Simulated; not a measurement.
# B2Fe2O6, a composed functional: a self-consistent calculation at fixed positions

Program: an electronic-structure code (development build), plane waves with its own PAW datasets. The cell is disordered. It was generated, and needn't be a real material.

## Input

Lengths are in Å, energies in eV and positions fractional. Keys for the starting density, mixing and convergence are left out.

```yaml
crystal:
  lattice:
    - [4.883407, 0.753794, -0.318785]
    - [0.517337, 4.800729, -0.216817]
    - [0.579218, -0.153908, 4.13264]
  atoms:
    - { symbol: B, position: [0.712444, 0.98126, 0.869189] }
    - { symbol: B, position: [0.070137, 0.84785, 0.183797] }
    - { symbol: Fe, position: [0.555008, 0.425489, 0.604115] }
    - { symbol: Fe, position: [0.034221, 0.299899, 0.902585] }
    - { symbol: O, position: [0.444578, 0.304328, 0.111389] }
    - { symbol: O, position: [0.005644, 0.487583, 0.414376] }
    - { symbol: O, position: [0.53651, 0.650628, 0.131739] }
    - { symbol: O, position: [0.341794, 0.072729, 0.451868] }
    - { symbol: O, position: [0.07745, 0.731409, 0.720463] }
    - { symbol: O, position: [0.362731, 0.877082, 0.832319] }
kpoints:
  mp_grid: { grid: [4, 4, 4], shift: [0.5, 0.0, 0.0] }
magnetization:
  spin_polarized: false
scf:
  occupations: { method: gaussian, width: 0.0145 }
  lower_state_search: "off"
hamiltonian:
  pseudopotentials: { kind: paw }
  xc: { exchange: { b88: 0.84, pbe: 0.16 }, correlation: pbe }
basis:
  ecutwfc: 420
```

## Result

- Free energy: -12669.0869 eV per cell, -1266.9087 eV per atom (its zero depends on the PAW datasets)
- Energy extrapolated to zero smearing: -12669.0862 eV per cell
- Valence electrons: 74
- k-points at the start of the run: 32
- Spin: not polarised

Electrons near each atom are the smooth valence density's integral over a sphere (radii in Å: B 1.15, Fe 1.40, O 0.95). The spheres may overlap, only waves up to 11 Å⁻¹ are summed, and the values aren't ionic charges.

| Atom | Electrons |
|---|---|
| B 1 | 2.26 |
| B 2 | 2.11 |
| Fe 3 | 15.21 |
| Fe 4 | 15.26 |
| O 5 | 5.44 |
| O 6 | 5.41 |
| O 7 | 5.38 |
| O 8 | 5.35 |
| O 9 | 5.48 |
| O 10 | 5.47 |

Long-wave Fourier components of the smooth valence density, as its integral over the cell times exp(-iG·r), in electrons:

| h k l | d, Å | Re | Im |
|---|---|---|---|
| 1 0 0 | 4.763 | -4.55 | -8.70 |
| 0 1 0 | 4.650 | -15.3 | -11.9 |
| 0 0 1 | 4.151 | 1.86 | 13.4 |
| 1 1 0 | 3.882 | 1.89 | -9.78 |
| 1 0 1 | 3.275 | 9.83 | 1.72 |
| 0 1 -1 | 3.239 | 2.62 | -0.37 |
| 1 0 -1 | 3.001 | 7.14 | -6.77 |
| 0 1 1 | 2.971 | 7.54 | -4.21 |
| 1 -1 0 | 2.958 | 1.22 | -5.00 |
| 1 1 -1 | 2.836 | -8.33 | -14.1 |
| 1 1 1 | 2.834 | -1.88 | -1.59 |
| 1 -1 1 | 2.545 | -0.46 | 13.9 |
| 2 1 0 | 2.393 | -19.0 | 3.01 |
| 2 0 0 | 2.382 | 25.8 | -6.74 |

This state isn't known to be the ground state.
